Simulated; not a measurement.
# Rb2Br5Pd, a composed functional: a self-consistent calculation at fixed positions

Program: an electronic-structure code (development build), plane waves with its own PAW datasets. The cell is a crystal's, with a point defect. It was generated, and needn't be a real material.

## Input

Lengths are in Å, energies in eV and positions fractional. Keys for the starting density, mixing and convergence are left out.

```yaml
crystal:
  lattice:
    - [-0.009355, 5.242653, 5.24307]
    - [5.238539, -0.012767, 5.246482]
    - [5.223754, 5.231279, 0.002019]
  atoms:
    - { symbol: Rb, position: [0.240043, 0.254293, 0.264637] }
    - { symbol: Rb, position: [0.754357, 0.76284, 0.734834] }
    - { symbol: Br, position: [0.228472, 0.757117, 0.252243] }
    - { symbol: Br, position: [0.249844, 0.755077, 0.763459] }
    - { symbol: Br, position: [0.733622, 0.25396, 0.775535] }
    - { symbol: Br, position: [0.249848, 0.237345, 0.76635] }
    - { symbol: Br, position: [0.770562, 0.743299, 0.255564] }
    - { symbol: Pd, position: [0.023235, 0.997821, 0.004424] }
kpoints:
  mp_grid: { grid: [2, 2, 2], shift: [0, 0, 0] }
magnetization:
  spin_polarized: false
scf:
  occupations: { method: fermi_dirac }
hamiltonian:
  pseudopotentials: { kind: paw }
  xc: { preset: r2scan0, exx: 0.224 }
basis:
  ecutwfc: 500
```

## Result

The hybrid ran on the mesh above. Its free energy and density were then corrected to a 3×3×3 mesh, by adding the change that an r2SCAN run showed between the two meshes.

- Free energy: -27510.8236 eV per cell, -3438.8530 eV per atom (its zero depends on the PAW datasets)
- Valence electrons: 71
- k-points at the start of the run: 8
- Spin: not polarised

Electrons near each atom are the smooth valence density's integral over a sphere (radii in Å: Rb 1.40, Br 1.40, Pd 1.40). The spheres may overlap, only waves up to 11 Å⁻¹ are summed, and the values aren't ionic charges.

| Atom | Electrons |
|---|---|
| Rb 1 | 7.44 |
| Rb 2 | 7.44 |
| Br 3 | 6.12 |
| Br 4 | 6.03 |
| Br 5 | 6.03 |
| Br 6 | 6.09 |
| Br 7 | 6.04 |
| Pd 8 | 17.18 |

Long-wave Fourier components of the smooth valence density, as its integral over the cell times exp(-iG·r), in electrons:

| h k l | d, Å | Re | Im |
|---|---|---|---|
| 0 1 0 | 6.064 | 16.8 | 5.97 |
| 1 0 0 | 6.058 | 17.3 | -7.99 |
| 1 1 1 | 6.044 | 18.1 | 3.26 |
| 0 0 1 | 6.041 | 16.3 | 5.23 |
| 1 1 0 | 5.244 | 7.11 | -0.79 |
| 1 0 1 | 5.243 | 6.91 | -5.08 |
| 0 1 1 | 5.236 | 18.0 | -0.30 |
| 1 -1 0 | 3.713 | 19.5 | -3.74 |
| 0 1 -1 | 3.708 | 11.7 | -1.28 |
| 2 1 1 | 3.707 | 11.3 | -4.47 |
| 1 2 1 | 3.707 | 19.5 | -2.48 |
| 1 0 -1 | 3.703 | 19.3 | -0.23 |
| 1 1 2 | 3.696 | 19.4 | -2.40 |
| 1 -1 1 | 3.166 | 10.3 | -5.42 |

This state isn't known to be the ground state.
